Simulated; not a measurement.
# GaNb4S8, a composed functional: a self-consistent calculation at fixed positions

Program: an electronic-structure code (development build), plane waves with its own PAW datasets. The cell is a slab in vacuum. It was generated, and needn't be a real material.

## Input

Lengths are in Å, energies in eV and positions fractional. Keys for the starting density, mixing and convergence are left out.

```yaml
crystal:
  lattice:
    - [10.082174, 0.0, 0.0]
    - [0.182193, 6.819768, 0.0]
    - [0.0, 0.0, 10.921664]
  atoms:
    - { symbol: Ga, position: [0.112938, 0.116614, 0.06767] }
    - { symbol: Nb, position: [0.707822, 0.328974, 0.070641] }
    - { symbol: Nb, position: [0.486958, 0.134718, 0.213059] }
    - { symbol: Nb, position: [0.997454, 0.636473, 0.260502] }
    - { symbol: Nb, position: [0.702381, 0.908562, 0.065818] }
    - { symbol: S, position: [0.46694, 0.837135, 0.078318] }
    - { symbol: S, position: [0.231245, 0.634269, 0.208752] }
    - { symbol: S, position: [0.723427, 0.1492, 0.231281] }
    - { symbol: S, position: [0.469533, 0.388493, 0.070136] }
    - { symbol: S, position: [0.975987, 0.853252, 0.067212] }
    - { symbol: S, position: [0.733771, 0.630768, 0.225185] }
    - { symbol: S, position: [0.222997, 0.129233, 0.252255] }
    - { symbol: S, position: [0.966742, 0.383468, 0.057196] }
kpoints:
  mp_grid: { grid: [2, 3, 1], shift: [0.5, 0.5, 0.0] }
magnetization:
  spin_polarized: false
scf:
  occupations: { method: gaussian, width: 0.0185 }
  lower_state_search: "off"
hamiltonian:
  pseudopotentials: { kind: paw }
  xc:
    exchange: { pbe: { weight: 1.0, kappa: 1.248, mu: 0.1534 } }
    correlation: { pbe: { weight: 1.0, beta: 0.0673 } }
basis:
  ecutwfc: 420
```

## Result

- Free energy: -28915.6024 eV per cell, -2224.2771 eV per atom (its zero depends on the PAW datasets)
- Energy extrapolated to zero smearing: -28915.5991 eV per cell
- Valence electrons: 113
- k-points at the start of the run: 3
- Spin: not polarised

Electrons near each atom are the smooth valence density's integral over a sphere (radii in Å: Ga 1.40, Nb 1.40, S 1.32). The spheres may overlap, only waves up to 11 Å⁻¹ are summed, and the values aren't ionic charges.

| Atom | Electrons |
|---|---|
| Ga 1 | 12.02 |
| Nb 2 | 11.52 |
| Nb 3 | 11.31 |
| Nb 4 | 11.01 |
| Nb 5 | 11.25 |
| S 6 | 5.24 |
| S 7 | 5.08 |
| S 8 | 5.71 |
| S 9 | 5.36 |
| S 10 | 5.27 |
| S 11 | 5.25 |
| S 12 | 5.18 |
| S 13 | 5.24 |

Long-wave Fourier components of the smooth valence density, as the integral over the cell of the density times exp(-iG·r), in electrons:

| h k l | d, Å | Re | Im |
|---|---|---|---|
| 0 0 1 | 10.922 | 59.3 | -71.3 |
| 1 0 0 | 10.079 | 2.82 | 13.9 |
| 1 0 1 | 7.407 | 4.57 | 11.8 |
| 1 0 -1 | 7.407 | -5.57 | 13.3 |
| 0 1 0 | 6.820 | 10.7 | -10.2 |
| 0 1 1 | 5.785 | 6.63 | -14.4 |
| 0 1 -1 | 5.785 | 14.5 | -5.89 |
| 1 1 0 | 5.720 | -9.29 | 7.30 |
| 1 -1 0 | 5.580 | -6.66 | -13.3 |
| 0 0 2 | 5.461 | -4.31 | -47.0 |
| 1 1 1 | 5.067 | 13.5 | 6.71 |
| 1 1 -1 | 5.067 | -7.26 | -15.2 |
| 2 0 0 | 5.039 | 3.74 | -18.0 |
| 1 -1 1 | 4.969 | -10.8 | 11.5 |

This state isn't known to be the ground state.
